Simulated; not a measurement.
# MoCl6Rb2, a composed functional: a self-consistent calculation at fixed positions

Program: an electronic-structure code (development build), plane waves with its own PAW datasets. The cell is a known structure type with other elements put in, then strained and with its atoms displaced. It was generated, and needn't be a real material.

## Input

Lengths are in Å, energies in eV and positions fractional. Keys for the starting density, mixing and convergence are left out.

```yaml
crystal:
  lattice:
    - [-0.022089, 4.989977, 4.999524]
    - [4.916949, -0.006884, 4.984319]
    - [4.929116, 4.986939, -0.019051]
  atoms:
    - { symbol: Mo, position: [0.006012, 0.996958, 0.027169] }
    - { symbol: Cl, position: [0.753479, 0.243207, 0.206458] }
    - { symbol: Cl, position: [0.219044, 0.762649, 0.244214] }
    - { symbol: Cl, position: [0.238718, 0.791839, 0.767844] }
    - { symbol: Cl, position: [0.78398, 0.210382, 0.788005] }
    - { symbol: Cl, position: [0.254762, 0.227277, 0.736005] }
    - { symbol: Cl, position: [0.81264, 0.748201, 0.21055] }
    - { symbol: Rb, position: [0.220611, 0.26372, 0.313655] }
    - { symbol: Rb, position: [0.722088, 0.797072, 0.738417] }
kpoints:
  mp_grid: { grid: [3, 3, 3], shift: [0.0, 0.5, 0.0] }
magnetization:
  spin_polarized: false
scf:
  occupations: { method: fermi_dirac, width: 0.0945 }
  lower_state_search: "off"
hamiltonian:
  pseudopotentials: { kind: paw }
  xc: { exchange: { rpw86: 0.82, b88: 0.18 }, correlation: pbesol }
basis:
  ecutwfc: 420
```

## Result

- Free energy: -18199.1044 eV per cell, -2022.1227 eV per atom (its zero depends on the PAW datasets)
- Energy extrapolated to zero smearing: -18198.9542 eV per cell
- Valence electrons: 74
- k-points at the start of the run: 14
- Spin: not polarised

Electrons near each atom are the smooth valence density's integral over a sphere (radii in Å: Mo 1.40, Cl 1.28, Rb 1.40). The spheres may overlap, only waves up to 11 Å⁻¹ are summed, and the values aren't ionic charges.

| Atom | Electrons |
|---|---|
| Mo 1 | 13.26 |
| Cl 2 | 6.40 |
| Cl 3 | 6.39 |
| Cl 4 | 6.32 |
| Cl 5 | 6.33 |
| Cl 6 | 6.28 |
| Cl 7 | 6.35 |
| Rb 8 | 7.46 |
| Rb 9 | 7.44 |

Long-wave Fourier components of the smooth valence density, as its integral over the cell times exp(-iG·r), in electrons:

| h k l | d, Å | Re | Im |
|---|---|---|---|
| 1 0 0 | 5.761 | 16.5 | -0.94 |
| 0 0 1 | 5.756 | 12.8 | -1.04 |
| 0 1 0 | 5.737 | 17.3 | -0.07 |
| 1 1 1 | 5.727 | 20.4 | -2.33 |
| 1 1 0 | 5.001 | 9.25 | 1.28 |
| 1 0 1 | 4.992 | 9.54 | -0.67 |
| 0 1 1 | 4.934 | 10.1 | 5.57 |
| 0 1 -1 | 3.534 | 9.91 | -0.93 |
| 2 1 1 | 3.532 | 10.9 | -0.06 |
| 1 0 -1 | 3.525 | 10.3 | 8.79 |
| 1 -1 0 | 3.513 | 9.88 | 0.33 |
| 1 1 2 | 3.506 | 9.73 | -4.04 |
| 1 2 1 | 3.500 | 10.5 | -4.57 |
| 1 1 -1 | 3.018 | 9.51 | 2.35 |

This state isn't known to be the ground state.
